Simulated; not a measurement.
# PrC2, PBE: a self-consistent calculation at fixed positions

Program: an electronic-structure code (development build), plane waves with its own PAW datasets. The cell is a known structure type with other elements put in, at an estimated volume. It was generated, and needn't be a real material.

## Input

Lengths are in Å, energies in eV and positions fractional. Keys for the starting density, mixing and convergence are left out.

```yaml
crystal:
  lattice:
    - [0.0, 2.628586, 2.628586]
    - [2.628586, 0.0, 2.628586]
    - [2.628586, 2.628586, 0.0]
  atoms:
    - { symbol: Pr, position: [0.0, 0.0, 0.0] }
    - { symbol: C, position: [0.25, 0.25, 0.25] }
    - { symbol: C, position: [0.75, 0.75, 0.75] }
kpoints:
  mp_grid: { grid: [6, 6, 6], shift: [0.0, 0.0, 0.0] }
magnetization:
  spin_polarized: false
scf:
  occupations: { method: fermi_dirac }
  lower_state_search: "off"
hamiltonian:
  pseudopotentials: { kind: paw }
  xc: pbe
basis:
  ecutwfc: 420
```

## Result

- Free energy: -7432.1416 eV per cell, -2477.3805 eV per atom (its zero depends on the PAW datasets)
- Energy extrapolated to zero smearing: -7432.0767 eV per cell
- Valence electrons: 21
- k-points at the start of the run: 16
- Spin: not polarised

Electrons near each atom are the smooth valence density's integral over a sphere (radii in Å: Pr 1.40, C 1.06). The spheres may overlap, only waves up to 11 Å⁻¹ are summed, and the values aren't ionic charges.

| Atom | Electrons |
|---|---|
| Pr 1 | 11.21 |
| C 2 | 3.68 |
| C 3 | 3.68 |

Long-wave Fourier components of the smooth valence density, as its integral over the cell times exp(-iG·r), in electrons:

| h k l | d, Å | Re | Im |
|---|---|---|---|
| 0 0 1 | 3.035 | 5.70 | 0.00 |
| 0 1 0 | 3.035 | 5.70 | 0.00 |
| 1 0 0 | 3.035 | 5.70 | 0.00 |
| 1 1 1 | 3.035 | 5.70 | 0.00 |
| 0 1 1 | 2.629 | 0.53 | 0.00 |
| 1 0 1 | 2.629 | 0.53 | 0.00 |
| 1 1 0 | 2.629 | 0.53 | 0.00 |
| 0 1 -1 | 1.859 | 3.66 | 0.00 |
| 1 0 -1 | 1.859 | 3.66 | 0.00 |
| 1 1 2 | 1.859 | 3.66 | 0.00 |
| 1 -1 0 | 1.859 | 3.66 | 0.00 |
| 1 2 1 | 1.859 | 3.66 | 0.00 |
| 2 1 1 | 1.859 | 3.66 | 0.00 |
| 0 1 2 | 1.585 | 0.69 | 0.00 |

This state isn't known to be the ground state.
